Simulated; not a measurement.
# In4Sr2As4, PBE: a self-consistent calculation at fixed positions

Program: an electronic-structure code (development build), plane waves with its own PAW datasets. The cell is strained, with displaced atoms. It was generated, and needn't be a real material.

## Input

Lengths are in Å, energies in eV and positions fractional. Keys for the starting density, mixing and convergence are left out.

```yaml
crystal:
  lattice:
    - [1.993724, 3.537676, 0.048833]
    - [-2.08322, 3.589347, 0.104285]
    - [-0.237846, 0.379181, 18.169601]
  atoms:
    - { symbol: In, position: [0.316084, 0.34049, 0.171822] }
    - { symbol: In, position: [0.65918, 0.677103, 0.670669] }
    - { symbol: In, position: [0.31672, 0.356749, 0.326218] }
    - { symbol: In, position: [0.659125, 0.652349, 0.825159] }
    - { symbol: Sr, position: [0.983636, 0.009668, 0.000598] }
    - { symbol: Sr, position: [0.015152, 0.000647, 0.501314] }
    - { symbol: As, position: [0.335823, 0.332361, 0.608939] }
    - { symbol: As, position: [0.666851, 0.667534, 0.106777] }
    - { symbol: As, position: [0.322847, 0.336306, 0.88958] }
    - { symbol: As, position: [0.670224, 0.660709, 0.389221] }
kpoints:
  mp_grid: { grid: [5, 5, 1], shift: [0.5, 0.5, 0.0] }
magnetization:
  spin_polarized: false
scf:
  occupations: { method: fermi_dirac, width: 0.0124 }
  lower_state_search: "off"
hamiltonian:
  pseudopotentials: { kind: paw }
  xc: pbe
basis:
  ecutwfc: 420
```

## Result

- Free energy: -48909.7458 eV per cell, -4890.9746 eV per atom (its zero depends on the PAW datasets)
- Energy extrapolated to zero smearing: -48909.7458 eV per cell
- Valence electrons: 132
- k-points at the start of the run: 13
- Spin: not polarised

Electrons near each atom are the smooth valence density's integral over a sphere (radii in Å: In 1.40, Sr 1.40, As 1.40). The spheres may overlap, only waves up to 11 Å⁻¹ are summed, and the values aren't ionic charges.

| Atom | Electrons |
|---|---|
| In 1 | 11.54 |
| In 2 | 11.57 |
| In 3 | 11.55 |
| In 4 | 11.54 |
| Sr 5 | 8.10 |
| Sr 6 | 8.10 |
| As 7 | 14.27 |
| As 8 | 14.26 |
| As 9 | 14.24 |
| As 10 | 14.25 |

Long-wave Fourier components of the smooth valence density, as the integral over the cell of the density times exp(-iG·r), in electrons:

| h k l | d, Å | Re | Im |
|---|---|---|---|
| 0 0 1 | 18.153 | 0.00 | 0.17 |
| 0 0 2 | 9.076 | 1.79 | -0.53 |
| 0 0 3 | 6.051 | 0.62 | -0.08 |
| 0 0 4 | 4.538 | -46.6 | -2.45 |
| 0 0 5 | 3.631 | 0.22 | -0.48 |
| 0 1 0 | 3.575 | -30.8 | 0.28 |
| 1 1 0 | 3.560 | -28.3 | -1.14 |
| 0 1 1 | 3.537 | -1.07 | 0.58 |
| 1 1 1 | 3.522 | 1.77 | 0.81 |
| 1 0 0 | 3.500 | -26.9 | -1.32 |
| 0 1 -1 | 3.478 | 0.91 | -1.73 |
| 1 1 -1 | 3.466 | -2.51 | -0.45 |
| 1 0 -1 | 3.438 | 2.24 | 2.46 |
| 1 0 1 | 3.436 | -1.27 | -1.26 |

This state isn't known to be the ground state.
